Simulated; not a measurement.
# Pt4Hg2Br4, a composed functional: a self-consistent calculation at fixed positions

Program: an electronic-structure code (development build), plane waves with its own PAW datasets. The cell is a known structure type with other elements put in, at an estimated volume, with no exact symmetry. It was generated, and needn't be a real material.

## Input

Lengths are in Å, energies in eV and positions fractional. Keys for the starting density, mixing and convergence are left out.

```yaml
crystal:
  lattice:
    - [4.1476512, 0.01291841, -0.02526948]
    - [0.02560092, 8.12875755, -0.01012849]
    - [-2.02859425, -0.01415362, 6.38489681]
  atoms:
    - { symbol: Pt, position: [0.568891, 0.142051, 0.361356] }
    - { symbol: Pt, position: [0.337991, 0.642865, 0.061928] }
    - { symbol: Pt, position: [0.384603, 0.851621, 0.571341] }
    - { symbol: Pt, position: [0.592584, 0.339015, 0.899796] }
    - { symbol: Hg, position: [0.970521, 0.970642, 0.002221] }
    - { symbol: Hg, position: [0.997776, 0.490709, 0.515576] }
    - { symbol: Br, position: [0.204924, 0.396385, 0.258651] }
    - { symbol: Br, position: [0.805743, 0.835702, 0.271643] }
    - { symbol: Br, position: [0.85313, 0.628233, 0.817268] }
    - { symbol: Br, position: [0.180346, 0.126395, 0.75615] }
kpoints:
  mp_grid: { grid: [5, 3, 3], shift: [0.0, 0.5, 0.5] }
magnetization:
  spin_polarized: false
scf:
  occupations: { method: fermi_dirac }
  lower_state_search: "off"
hamiltonian:
  pseudopotentials: { kind: paw }
  xc:
    exchange: { pbe: { weight: 1.0, kappa: 0.672, mu: 0.1095 } }
    correlation: lda
basis:
  ecutwfc: 420
```

## Result

- Free energy: -88214.7916 eV per cell, -8821.4792 eV per atom (its zero depends on the PAW datasets)
- Energy extrapolated to zero smearing: -88214.7271 eV per cell
- Valence electrons: 140
- k-points at the start of the run: 23
- Spin: not polarised

Electrons near each atom are the smooth valence density's integral over a sphere (radii in Å: Pt 1.40, Hg 1.40, Br 1.40). The spheres may overlap, only waves up to 11 Å⁻¹ are summed, and the values aren't ionic charges.

| Atom | Electrons |
|---|---|
| Pt 1 | 16.78 |
| Pt 2 | 17.22 |
| Pt 3 | 16.79 |
| Pt 4 | 16.86 |
| Hg 5 | 18.70 |
| Hg 6 | 18.74 |
| Br 7 | 6.38 |
| Br 8 | 6.28 |
| Br 9 | 6.53 |
| Br 10 | 6.22 |

Long-wave Fourier components of the smooth valence density, as its integral over the cell times exp(-iG·r), in electrons:

| h k l | d, Å | Re | Im |
|---|---|---|---|
| 0 1 0 | 8.129 | -0.74 | 3.17 |
| 0 0 1 | 6.372 | 4.53 | -0.87 |
| 0 1 -1 | 5.021 | 2.94 | 6.68 |
| 0 1 1 | 5.009 | 1.77 | -2.37 |
| 0 2 0 | 4.064 | 12.3 | 5.31 |
| 1 0 0 | 3.945 | -3.92 | -4.99 |
| 1 0 -1 | 3.943 | 1.85 | -0.48 |
| 1 1 -1 | 3.557 | 26.8 | 10.5 |
| 1 1 0 | 3.557 | 11.0 | 11.6 |
| 1 -1 0 | 3.542 | -19.2 | -3.78 |
| 1 -1 -1 | 3.538 | 27.2 | -2.61 |
| 0 2 -1 | 3.430 | 9.77 | -3.74 |
| 0 2 1 | 3.423 | -15.0 | -3.69 |
| 0 0 2 | 3.186 | 31.7 | 5.99 |

This state isn't known to be the ground state.
